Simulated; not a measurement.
# V2B4ClBi2O4Tm, PBE: a self-consistent calculation at fixed positions

Program: an electronic-structure code (development build), plane waves with its own PAW datasets. The cell is a stack of two films. It was generated, and needn't be a real material.

## Input

Lengths are in Å, energies in eV and positions fractional. Keys for the starting density, mixing and convergence are left out.

```yaml
crystal:
  lattice:
    - [3.325827, -0.057604, -0.129476]
    - [-0.795896, 3.781469, -0.020907]
    - [-0.52983, -0.175767, 14.213457]
  atoms:
    - { symbol: V, position: [0.781287, 0.94913, 0.061284] }
    - { symbol: V, position: [0.082884, 0.495408, 0.188104] }
    - { symbol: B, position: [0.053133, 0.492863, 0.044965] }
    - { symbol: B, position: [0.349704, 0.105789, 0.164841] }
    - { symbol: B, position: [0.44919, 0.34804, 0.089324] }
    - { symbol: B, position: [0.740252, 0.911555, 0.215421] }
    - { symbol: Cl, position: [0.357645, 0.156682, 0.916489] }
    - { symbol: Bi, position: [0.873714, 0.674292, 0.36527] }
    - { symbol: Bi, position: [0.836854, 0.675698, 0.763599] }
    - { symbol: O, position: [0.899937, 0.221034, 0.45887] }
    - { symbol: O, position: [0.359459, 0.651864, 0.456816] }
    - { symbol: O, position: [0.8824, 0.146554, 0.662221] }
    - { symbol: O, position: [0.400306, 0.667596, 0.668742] }
    - { symbol: Tm, position: [0.377006, 0.195256, 0.555299] }
kpoints:
  mp_grid: { grid: [6, 5, 2], shift: [0.0, 0.0, 0.0] }
magnetization:
  spin_polarized: false
scf:
  occupations: { method: fermi_dirac }
  lower_state_search: "off"
hamiltonian:
  pseudopotentials: { kind: paw }
  xc: pbe
basis:
  ecutwfc: 420
```

## Result

- Free energy: -47496.7167 eV per cell, -3392.6226 eV per atom (its zero depends on the PAW datasets)
- Energy extrapolated to zero smearing: -47496.4634 eV per cell
- Valence electrons: 122
- k-points at the start of the run: 32
- Spin: not polarised

Electrons near each atom are the smooth valence density's integral over a sphere (radii in Å: V 1.40, B 1.15, Cl 1.28, Bi 1.40, O 0.95, Tm 1.40). The spheres may overlap, only waves up to 11 Å⁻¹ are summed, and the values aren't ionic charges.

| Atom | Electrons |
|---|---|
| V 1 | 12.71 |
| V 2 | 13.02 |
| B 3 | 3.19 |
| B 4 | 3.67 |
| B 5 | 3.75 |
| B 6 | 3.01 |
| Cl 7 | 6.22 |
| Bi 8 | 13.04 |
| Bi 9 | 12.97 |
| O 10 | 5.74 |
| O 11 | 5.76 |
| O 12 | 5.63 |
| O 13 | 5.75 |
| Tm 14 | 21.20 |

Long-wave Fourier components of the smooth valence density, as its integral over the cell times exp(-iG·r), in electrons:

| h k l | d, Å | Re | Im |
|---|---|---|---|
| 0 0 1 | 14.178 | -17.1 | -2.44 |
| 0 0 2 | 7.089 | 8.93 | -21.0 |
| 0 0 3 | 4.726 | -8.04 | -10.2 |
| 0 1 0 | 3.766 | -2.09 | -2.96 |
| 0 1 -1 | 3.665 | -1.16 | 2.34 |
| 0 1 1 | 3.615 | 8.35 | 16.2 |
| 0 0 4 | 3.545 | 0.35 | -1.77 |
| 0 1 -2 | 3.364 | 32.9 | -14.9 |
| 0 1 2 | 3.289 | 1.13 | -29.5 |
| 1 0 0 | 3.235 | 5.01 | 1.75 |
| 1 0 -1 | 3.210 | 7.47 | 22.6 |
| 1 0 1 | 3.101 | 10.3 | -1.69 |
| 1 0 -2 | 3.036 | -7.62 | -17.4 |
| 0 1 -3 | 2.986 | -21.9 | 8.37 |

This state isn't known to be the ground state.
